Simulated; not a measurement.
# CaSnB2O6, a composed functional: a self-consistent calculation at fixed positions

Program: an electronic-structure code (development build), plane waves with its own PAW datasets. The cell is disordered. It was generated, and needn't be a real material.

## Input

Lengths are in Å, energies in eV and positions fractional. Keys for the starting density, mixing and convergence are left out.

```yaml
crystal:
  lattice:
    - [5.032426, 0.607754, -0.057219]
    - [-0.04225, 5.151182, 0.614709]
    - [0.489455, -0.53236, 4.489483]
  atoms:
    - { symbol: Ca, position: [0.710765, 0.939152, 0.28544] }
    - { symbol: Sn, position: [0.358211, 0.474946, 0.206742] }
    - { symbol: B, position: [0.976809, 0.080974, 0.76179] }
    - { symbol: B, position: [0.424793, 0.664632, 0.701257] }
    - { symbol: O, position: [0.795194, 0.388334, 0.519814] }
    - { symbol: O, position: [0.825919, 0.63487, 0.812994] }
    - { symbol: O, position: [0.140845, 0.42444, 0.687313] }
    - { symbol: O, position: [0.440871, 0.037345, 0.807473] }
    - { symbol: O, position: [0.190668, 0.081953, 0.371865] }
    - { symbol: O, position: [0.911365, 0.361172, 0.071203] }
kpoints:
  mp_grid: { grid: [4, 4, 4], shift: [0.5, 0.0, 0.0] }
magnetization:
  spin_polarized: false
scf:
  occupations: { method: gaussian, width: 0.0643 }
  lower_state_search: "off"
hamiltonian:
  pseudopotentials: { kind: paw }
  xc: { exchange: r2scan, correlation: pbe }
basis:
  ecutwfc: 500
```

## Result

- Free energy: -11561.9507 eV per cell, -1156.1951 eV per atom (its zero depends on the PAW datasets)
- Energy extrapolated to zero smearing: -11561.9450 eV per cell
- Valence electrons: 66
- k-points at the start of the run: 32
- Spin: not polarised

Electrons near each atom are the smooth valence density's integral over a sphere (radii in Å: Ca 1.40, Sn 1.40, B 1.15, O 0.95). The spheres may overlap, only waves up to 11 Å⁻¹ are summed, and the values aren't ionic charges.

| Atom | Electrons |
|---|---|
| Ca 1 | 8.37 |
| Sn 2 | 11.97 |
| B 3 | 2.05 |
| B 4 | 2.19 |
| O 5 | 5.42 |
| O 6 | 5.37 |
| O 7 | 5.45 |
| O 8 | 5.43 |
| O 9 | 5.48 |
| O 10 | 5.41 |

Long-wave Fourier components of the smooth valence density, as the integral over the cell of the density times exp(-iG·r), in electrons:

| h k l | d, Å | Re | Im |
|---|---|---|---|
| 0 1 0 | 5.156 | -8.79 | -8.06 |
| 1 0 0 | 5.022 | 0.09 | -0.26 |
| 0 0 1 | 4.532 | -1.54 | -4.30 |
| 1 1 0 | 3.813 | -9.79 | -2.09 |
| 1 0 1 | 3.511 | -3.50 | 5.04 |
| 0 1 -1 | 3.420 | -0.48 | 2.94 |
| 1 -1 0 | 3.415 | 0.82 | 7.74 |
| 0 1 1 | 3.389 | -5.94 | 0.88 |
| 1 0 -1 | 3.235 | 0.57 | -4.16 |
| 1 1 1 | 3.001 | 5.20 | -6.60 |
| 1 1 -1 | 2.841 | -8.46 | 12.0 |
| 1 -1 1 | 2.812 | 8.25 | -7.58 |
| 1 -1 -1 | 2.650 | -10.2 | 9.96 |
| 0 2 0 | 2.578 | 17.8 | 5.93 |

This state isn't known to be the ground state.
